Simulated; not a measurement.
# Br2CH2, a composed functional: a self-consistent calculation at fixed positions

Program: an electronic-structure code (development build), plane waves with its own PAW datasets. The cell is a known structure type with other elements put in, at an estimated volume. It was generated, and needn't be a real material.

## Input

Lengths are in Å, energies in eV and positions fractional. Keys for the starting density, mixing and convergence are left out.

```yaml
crystal:
  lattice:
    - [-3.313794, 0.0, 2.150875]
    - [3.313794, 0.0, 2.150875]
    - [0.0, 5.92448, 2.150875]
  atoms:
    - { symbol: Br, position: [0.10695, 0.10695, 0.272] }
    - { symbol: Br, position: [0.37895, 0.37895, 0.728] }
    - { symbol: C, position: [0.99625, 0.99625, 0.0] }
    - { symbol: H, position: [0.76067, 0.98633, 0.0] }
    - { symbol: H, position: [0.98633, 0.76067, 0.0] }
kpoints:
  mp_grid: { grid: [5, 5, 3], shift: [0.5, 0.5, 0.0] }
magnetization:
  spin_polarized: false
scf:
  occupations: { method: fermi_dirac }
  lower_state_search: "off"
hamiltonian:
  pseudopotentials: { kind: paw }
  xc: { exchange: r2scan, correlation: pbesol }
basis:
  ecutwfc: 500
```

## Result

- Free energy: -5882.0973 eV per cell, -1176.4195 eV per atom (its zero depends on the PAW datasets)
- Energy extrapolated to zero smearing: -5882.0973 eV per cell
- Valence electrons: 20
- k-points at the start of the run: 24
- Spin: not polarised

Electrons near each atom are the smooth valence density's integral over a sphere (radii in Å: Br 1.40, C 1.06, H 0.66). The spheres may overlap, only waves up to 11 Å⁻¹ are summed, and the values aren't ionic charges.

| Atom | Electrons |
|---|---|
| Br 1 | 6.22 |
| Br 2 | 6.22 |
| C 3 | 4.64 |
| H 4 | 1.15 |
| H 5 | 1.15 |

Long-wave Fourier components of the smooth valence density, as its integral over the cell times exp(-iG·r), in electrons:

| h k l | d, Å | Re | Im |
|---|---|---|---|
| 0 0 1 | 5.925 | 3.59 | 0.00 |
| 0 1 0 | 3.452 | 3.54 | -3.77 |
| 0 1 1 | 3.452 | 3.54 | -3.77 |
| 1 0 0 | 3.452 | 3.54 | -3.77 |
| 1 0 1 | 3.452 | 3.54 | -3.77 |
| 1 -1 0 | 3.314 | 9.26 | 0.00 |
| 0 0 2 | 2.962 | -1.95 | 0.00 |
| 1 -1 1 | 2.892 | 1.84 | 0.00 |
| 1 -1 -1 | 2.892 | 1.84 | 0.00 |
| 0 1 2 | 2.664 | 2.46 | 4.49 |
| 0 1 -1 | 2.664 | 2.46 | 4.49 |
| 1 0 2 | 2.664 | 2.46 | 4.49 |
| 1 0 -1 | 2.664 | 2.46 | 4.49 |
| 1 -1 2 | 2.208 | -0.64 | 0.00 |

This state isn't known to be the ground state.
